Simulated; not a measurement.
# K4Na2F12Mo2, PBEsol: a self-consistent calculation at fixed positions

Program: an electronic-structure code (development build), plane waves with its own PAW datasets. The cell is a slab in vacuum. It was generated, and needn't be a real material.

## Input

Lengths are in Å, energies in eV and positions fractional. Keys for the starting density, mixing and convergence are left out.

```yaml
crystal:
  lattice:
    - [5.905709, 0.0, 0.0]
    - [3.078463, -4.976243, 0.0]
    - [0.0, 0.0, 24.9895724]
  atoms:
    - { symbol: K, position: [0.346537, 0.39905, 0.37794177] }
    - { symbol: K, position: [0.585102, 0.833487, 0.57564538] }
    - { symbol: K, position: [0.987924, 0.107466, 0.47089395] }
    - { symbol: K, position: [0.222907, 0.551547, 0.6650563] }
    - { symbol: Na, position: [0.641222, 0.769843, 0.42476752] }
    - { symbol: Na, position: [0.921205, 0.182256, 0.62236996] }
    - { symbol: F, position: [0.342287, 0.897262, 0.37352932] }
    - { symbol: F, position: [0.569263, 0.363088, 0.57024198] }
    - { symbol: F, position: [0.82662, 0.384261, 0.37529475] }
    - { symbol: F, position: [0.119035, 0.764118, 0.57353327] }
    - { symbol: F, position: [0.971423, 0.604601, 0.47421574] }
    - { symbol: F, position: [0.226039, 0.98924, 0.66827915] }
    - { symbol: F, position: [0.461703, 0.116697, 0.47202552] }
    - { symbol: F, position: [0.710723, 0.550459, 0.67357244] }
    - { symbol: F, position: [0.459093, 0.601457, 0.47720722] }
    - { symbol: F, position: [0.705265, 0.043555, 0.67104297] }
    - { symbol: F, position: [0.84402, 0.936488, 0.37877277] }
    - { symbol: F, position: [0.130662, 0.297055, 0.57060355] }
    - { symbol: Mo, position: [0.011205, 0.03219, 0.32642756] }
    - { symbol: Mo, position: [0.269027, 0.495061, 0.52194467] }
kpoints:
  mp_grid: { grid: [4, 4, 1], shift: [0.0, 0.0, 0.0] }
magnetization:
  spin_polarized: false
scf:
  occupations: { method: fermi_dirac }
hamiltonian:
  pseudopotentials: { kind: paw }
  xc: pbesol
basis:
  ecutwfc: 420
efield:
  axis: 3
  dipole_correction: true
```

## Result

- Free energy: -28420.7710 eV per cell, -1421.0385 eV per atom (its zero depends on the PAW datasets)
- Energy extrapolated to zero smearing: -28420.2818 eV per cell
- Valence electrons: 166
- k-points at the start of the run: 10
- Spin: not polarised

Electrons near each atom are the smooth valence density's integral over a sphere (radii in Å: K 1.40, Na 1.40, F 0.96, Mo 1.40). The spheres may overlap, only waves up to 11 Å⁻¹ are summed, and the values aren't ionic charges.

| Atom | Electrons |
|---|---|
| K 1 | 7.83 |
| K 2 | 7.83 |
| K 3 | 7.83 |
| K 4 | 7.83 |
| Na 5 | 8.87 |
| Na 6 | 8.87 |
| F 7 | 6.71 |
| F 8 | 6.72 |
| F 9 | 6.67 |
| F 10 | 6.75 |
| F 11 | 6.75 |
| F 12 | 6.59 |
| F 13 | 6.69 |
| F 14 | 6.52 |
| F 15 | 6.75 |
| F 16 | 6.54 |
| F 17 | 6.75 |
| F 18 | 6.68 |
| Mo 19 | 12.68 |
| Mo 20 | 13.32 |

Long-wave Fourier components of the smooth valence density, as the integral over the cell of the density times exp(-iG·r), in electrons:

| h k l | d, Å | Re | Im |
|---|---|---|---|
| 0 0 1 | 24.990 | -126 | 5.30 |
| 0 0 2 | 12.495 | 41.0 | -3.60 |
| 0 0 3 | 8.330 | 23.1 | -3.47 |
| 0 0 4 | 6.247 | -29.9 | 6.40 |
| 1 1 0 | 5.135 | 15.2 | 0.29 |
| 1 1 1 | 5.030 | -9.90 | -6.53 |
| 1 1 -1 | 5.030 | -3.54 | -0.63 |
| 1 0 0 | 5.022 | 7.39 | -6.59 |
| 0 0 5 | 4.998 | -0.39 | 0.94 |
| 0 1 0 | 4.976 | 2.79 | -0.49 |
| 1 0 1 | 4.924 | 0.91 | 2.69 |
| 1 0 -1 | 4.924 | -3.72 | 12.4 |
| 0 1 1 | 4.880 | 5.57 | -11.0 |
| 0 1 -1 | 4.880 | 2.45 | 9.67 |

This state isn't known to be the ground state.
